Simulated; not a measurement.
# Pb2O2Sr6, r2SCAN: a self-consistent calculation at fixed positions

Program: an electronic-structure code (development build), plane waves with its own PAW datasets. The cell is strained, with displaced atoms. It was generated, and needn't be a real material.

## Input

Lengths are in Å, energies in eV and positions fractional. Keys for the starting density, mixing and convergence are left out.

```yaml
crystal:
  lattice:
    - [5.237457, 0.108329, -5.319534]
    - [0.022603, 4.978864, -0.085726]
    - [5.194233, -0.063122, 5.27631]
  atoms:
    - { symbol: Pb, position: [0.990449, 0.946488, 0.99439] }
    - { symbol: Pb, position: [0.528415, 0.028555, 0.534776] }
    - { symbol: O, position: [0.982905, 0.484221, 0.515856] }
    - { symbol: O, position: [0.514401, 0.463245, 0.010863] }
    - { symbol: Sr, position: [0.255622, 0.514961, 0.768917] }
    - { symbol: Sr, position: [0.74065, 0.461627, 0.252101] }
    - { symbol: Sr, position: [0.000509, 3.2e-05, 0.477876] }
    - { symbol: Sr, position: [0.479627, 0.987149, 0.016573] }
    - { symbol: Sr, position: [0.279214, 0.506317, 0.245309] }
    - { symbol: Sr, position: [0.757569, 0.51479, 0.736264] }
kpoints:
  mp_grid: { grid: [3, 4, 3], shift: [0.0, 0.5, 0.5] }
magnetization:
  spin_polarized: false
scf:
  occupations: { method: fermi_dirac }
  lower_state_search: "off"
hamiltonian:
  pseudopotentials: { kind: paw }
  xc: r2scan
basis:
  ecutwfc: 500
```

## Result

- Free energy: -46319.9531 eV per cell, -4631.9953 eV per atom (its zero depends on the PAW datasets)
- Energy extrapolated to zero smearing: -46319.9517 eV per cell
- Valence electrons: 100
- k-points at the start of the run: 18
- Spin: not polarised

Electrons near each atom are the smooth valence density's integral over a sphere (radii in Å: Pb 1.40, O 0.95, Sr 1.40). The spheres may overlap, only waves up to 11 Å⁻¹ are summed, and the values aren't ionic charges.

| Atom | Electrons |
|---|---|
| Pb 1 | 12.17 |
| Pb 2 | 12.18 |
| O 3 | 5.66 |
| O 4 | 5.69 |
| Sr 5 | 8.05 |
| Sr 6 | 8.08 |
| Sr 7 | 8.08 |
| Sr 8 | 8.11 |
| Sr 9 | 8.06 |
| Sr 10 | 8.11 |

Long-wave Fourier components of the smooth valence density, as the integral over the cell of the density times exp(-iG·r), in electrons:

| h k l | d, Å | Re | Im |
|---|---|---|---|
| 1 0 0 | 7.462 | -1.66 | 3.21 |
| 0 0 1 | 7.402 | 0.74 | 1.24 |
| 1 0 -1 | 5.295 | -2.82 | -4.66 |
| 1 0 1 | 5.216 | -3.84 | -3.60 |
| 0 1 0 | 4.977 | -3.47 | 0.31 |
| 1 1 0 | 4.198 | 3.25 | 5.76 |
| 0 1 -1 | 4.163 | 1.77 | 4.27 |
| 0 1 1 | 4.098 | -2.47 | 5.48 |
| 1 -1 0 | 4.085 | -0.98 | -4.82 |
| 2 0 0 | 3.731 | 16.8 | 1.83 |
| 0 0 2 | 3.701 | 16.1 | -4.44 |
| 1 1 -1 | 3.688 | 16.5 | 8.06 |
| 1 1 1 | 3.616 | 15.0 | -3.13 |
| 1 -1 1 | 3.585 | 16.0 | -5.39 |

This state isn't known to be the ground state.
